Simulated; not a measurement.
# Sm3Pd3Tl3, PBEsol: a self-consistent calculation at fixed positions

Program: an electronic-structure code (development build), plane waves with its own PAW datasets. The cell is strained, with displaced atoms. It was generated, and needn't be a real material.

## Input

Lengths are in Å, energies in eV and positions fractional. Keys for the starting density, mixing and convergence are left out.

```yaml
crystal:
  lattice:
    - [7.742137, 0.003587, -0.011729]
    - [-3.867962, 6.912318, 0.069159]
    - [-0.005787, 0.03606, 3.893461]
  atoms:
    - { symbol: Sm, position: [0.57677, 0.978581, 0.482459] }
    - { symbol: Sm, position: [0.426842, 0.4365, 0.500597] }
    - { symbol: Sm, position: [0.002934, 0.583307, 0.496348] }
    - { symbol: Pd, position: [0.004603, 0.036978, 0.490606] }
    - { symbol: Tl, position: [0.230944, 0.984535, 0.008986] }
    - { symbol: Tl, position: [0.740761, 0.726495, 0.001603] }
    - { symbol: Tl, position: [0.016583, 0.27081, 0.003768] }
    - { symbol: Pd, position: [0.356751, 0.671663, 0.971954] }
    - { symbol: Pd, position: [0.64613, 0.306265, 0.995202] }
kpoints:
  mp_grid: { grid: [3, 3, 5], shift: [0.5, 0.0, 0.0] }
magnetization:
  spin_polarized: false
scf:
  occupations: { method: fermi_dirac }
  lower_state_search: "off"
hamiltonian:
  pseudopotentials: { kind: paw }
  xc: pbesol
basis:
  ecutwfc: 420
```

## Result

- Free energy: -79033.5533 eV per cell, -8781.5059 eV per atom (its zero depends on the PAW datasets)
- Energy extrapolated to zero smearing: -79032.3245 eV per cell
- Valence electrons: 141
- k-points at the start of the run: 23
- Spin: not polarised

Electrons near each atom are the smooth valence density's integral over a sphere (radii in Å: Sm 1.40, Pd 1.40, Tl 1.40). The spheres may overlap, only waves up to 11 Å⁻¹ are summed, and the values aren't ionic charges.

| Atom | Electrons |
|---|---|
| Sm 1 | 13.71 |
| Sm 2 | 13.74 |
| Sm 3 | 13.67 |
| Pd 4 | 17.36 |
| Tl 5 | 11.40 |
| Tl 6 | 11.44 |
| Tl 7 | 11.48 |
| Pd 8 | 17.38 |
| Pd 9 | 17.24 |

Long-wave Fourier components of the smooth valence density, as its integral over the cell times exp(-iG·r), in electrons:

| h k l | d, Å | Re | Im |
|---|---|---|---|
| 0 1 0 | 6.913 | -0.37 | -0.26 |
| 1 0 0 | 6.758 | -2.65 | -1.37 |
| 1 -1 0 | 6.752 | 2.43 | 5.65 |
| 1 1 0 | 3.962 | 19.2 | -3.58 |
| 1 -2 0 | 3.959 | 16.1 | 3.21 |
| 0 0 1 | 3.893 | 7.73 | -0.15 |
| 2 -1 0 | 3.871 | 19.0 | -3.61 |
| 0 2 0 | 3.457 | 8.30 | -5.74 |
| 0 1 1 | 3.419 | -11.0 | -2.83 |
| 1 -1 -1 | 3.390 | -8.59 | -3.19 |
| 1 0 1 | 3.383 | -11.0 | -1.99 |
| 2 0 0 | 3.379 | 19.8 | -5.60 |
| 2 -2 0 | 3.376 | 7.46 | 5.36 |
| 0 1 -1 | 3.366 | -7.83 | 3.63 |

This state isn't known to be the ground state.
